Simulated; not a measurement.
# PrI2Cs2Br4, r2SCAN: a self-consistent calculation at fixed positions

Program: an electronic-structure code (development build), plane waves with its own PAW datasets. The cell is a known structure type with other elements put in, at an estimated volume. It was generated, and needn't be a real material.

## Input

Lengths are in Å, energies in eV and positions fractional. Keys for the starting density, mixing and convergence are left out.

```yaml
crystal:
  lattice:
    - [-4.359172, 4.359172, 4.665048]
    - [4.359172, -4.359172, 4.665048]
    - [4.359172, 4.359172, -4.665048]
  atoms:
    - { symbol: Pr, position: [0.0, 0.0, 0.0] }
    - { symbol: I, position: [0.34815, 0.34815, 0.0] }
    - { symbol: I, position: [0.65185, 0.65185, 0.0] }
    - { symbol: Cs, position: [0.75, 0.25, 0.5] }
    - { symbol: Cs, position: [0.25, 0.75, 0.5] }
    - { symbol: Br, position: [0.20356, 0.20356, 0.40712] }
    - { symbol: Br, position: [0.20356, 0.79644, 0.0] }
    - { symbol: Br, position: [0.79644, 0.79644, 0.59288] }
    - { symbol: Br, position: [0.79644, 0.20356, 0.0] }
kpoints:
  mp_grid: { grid: [3, 3, 3], shift: [0.5, 0.5, 0.5] }
magnetization:
  spin_polarized: false
scf:
  occupations: { method: gaussian, width: 0.1027 }
  lower_state_search: standard
hamiltonian:
  pseudopotentials: { kind: paw }
  xc: r2scan
basis:
  ecutwfc: 500
```

## Result

- Free energy: -44560.4258 eV per cell, -4951.1584 eV per atom (its zero depends on the PAW datasets)
- Energy extrapolated to zero smearing: -44560.3968 eV per cell
- Valence electrons: 93
- k-points at the start of the run: 6
- Spin: not polarised

Electrons near each atom are the smooth valence density's integral over a sphere (radii in Å: Pr 1.40, I 1.40, Cs 1.40, Br 1.40). The spheres may overlap, only waves up to 11 Å⁻¹ are summed, and the values aren't ionic charges.

| Atom | Electrons |
|---|---|
| Pr 1 | 10.75 |
| I 2 | 15.14 |
| I 3 | 15.14 |
| Cs 4 | 6.67 |
| Cs 5 | 6.67 |
| Br 6 | 6.22 |
| Br 7 | 6.22 |
| Br 8 | 6.22 |
| Br 9 | 6.22 |

Long-wave Fourier components of the smooth valence density, as its integral over the cell times exp(-iG·r), in electrons:

| h k l | d, Å | Re | Im |
|---|---|---|---|
| 0 1 0 | 6.370 | -0.25 | 0.00 |
| 0 1 -1 | 6.370 | -0.25 | 0.00 |
| 1 0 0 | 6.370 | -0.25 | 0.00 |
| 1 0 -1 | 6.370 | -0.25 | 0.00 |
| 0 0 1 | 6.165 | 28.8 | 0.00 |
| 1 -1 0 | 6.165 | 28.8 | 0.00 |
| 1 1 -1 | 4.665 | 8.46 | 0.00 |
| 1 -1 1 | 4.359 | 28.8 | 0.00 |
| 1 -1 -1 | 4.359 | 28.8 | 0.00 |
| 0 2 -1 | 3.720 | 9.04 | 0.00 |
| 1 1 0 | 3.720 | 9.04 | 0.00 |
| 1 1 -2 | 3.720 | 9.04 | 0.00 |
| 2 0 -1 | 3.720 | 9.04 | 0.00 |
| 0 1 1 | 3.598 | -10.2 | 0.00 |

This state isn't known to be the ground state.
